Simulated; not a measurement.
# In8Co2W2, r2SCAN with spin-orbit coupling: a self-consistent calculation at fixed positions

Program: an electronic-structure code (development build), plane waves with its own PAW datasets. The cell is a known structure type with other elements put in, then strained and with its atoms displaced. It was generated, and needn't be a real material.

## Input

Lengths are in Å, energies in eV and positions fractional. Keys for the starting density, mixing and convergence are left out.

```yaml
crystal:
  lattice:
    - [4.235854, 0.046802, 0.030707]
    - [2.029716, -8.105195, 0.082929]
    - [-0.049472, 0.057764, -6.985443]
  atoms:
    - { symbol: In, position: [0.51918, 0.98583, 0.998476] }
    - { symbol: In, position: [0.536673, 0.991952, 0.51035] }
    - { symbol: Co, position: [0.802804, 0.439541, 0.731079] }
    - { symbol: Co, position: [0.23396, 0.535432, 0.29245] }
    - { symbol: In, position: [0.265079, 0.409329, 0.956343] }
    - { symbol: In, position: [0.704646, 0.627037, 0.461403] }
    - { symbol: In, position: [0.681803, 0.628587, 0.065973] }
    - { symbol: In, position: [0.307761, 0.35404, 0.559036] }
    - { symbol: W, position: [0.123833, 0.747641, 0.718347] }
    - { symbol: W, position: [0.862973, 0.224128, 0.267179] }
    - { symbol: In, position: [0.949172, 0.136201, 0.750241] }
    - { symbol: In, position: [0.10054, 0.838061, 0.260687] }
kpoints:
  mp_grid: { grid: [5, 3, 3], shift: [0.5, 0.0, 0.5] }
magnetization:
  noncollinear: true
  spin_orbit: true
scf:
  occupations: { method: fermi_dirac, width: 0.1251 }
hamiltonian:
  pseudopotentials: { kind: paw_fr }
  xc: r2scan
basis:
  ecutwfc: 500
```

## Result

- Free energy: -75814.5978 eV per cell, -6317.8831 eV per atom (its zero depends on the PAW datasets)
- Energy extrapolated to zero smearing: -75814.3868 eV per cell
- Valence electrons: 166
- k-points at the start of the run: 23
- Spin: spinor wavefunctions, with every site's spin moment under 0.01 μB

Electrons near each atom are the smooth valence density's integral over a sphere (radii in Å: In 1.40, Co 1.39, W 1.40). The spheres may overlap, only waves up to 11 Å⁻¹ are summed, and the values aren't ionic charges.

| Atom | Electrons |
|---|---|
| In 1 | 11.44 |
| In 2 | 11.51 |
| Co 3 | 16.97 |
| Co 4 | 16.97 |
| In 5 | 11.64 |
| In 6 | 11.84 |
| In 7 | 11.61 |
| In 8 | 11.80 |
| W 9 | 11.99 |
| W 10 | 11.89 |
| In 11 | 11.60 |
| In 12 | 11.61 |

Long-wave Fourier components of the smooth valence density, as its integral over the cell times exp(-iG·r), in electrons:

| h k l | d, Å | Re | Im |
|---|---|---|---|
| 0 1 0 | 8.126 | -25.1 | 1.77 |
| 0 0 1 | 6.984 | -10.9 | 1.07 |
| 0 1 -1 | 5.341 | -10.6 | 0.05 |
| 0 1 1 | 5.253 | 16.6 | 0.99 |
| 1 0 0 | 4.120 | 6.66 | -0.06 |
| 1 1 0 | 4.076 | -1.82 | 2.05 |
| 0 2 0 | 4.063 | 18.7 | 0.88 |
| 1 0 -1 | 3.564 | 8.87 | -4.56 |
| 1 1 -1 | 3.549 | -15.5 | 0.35 |
| 0 2 -1 | 3.538 | 15.9 | -0.03 |
| 1 0 1 | 3.533 | -13.4 | 5.28 |
| 1 1 1 | 3.493 | 12.4 | -7.71 |
| 0 0 2 | 3.492 | -14.2 | -1.19 |
| 0 2 1 | 3.487 | -8.37 | 2.35 |

A later search on this cell and these settings reached a lower state, so the state above isn't the ground state.
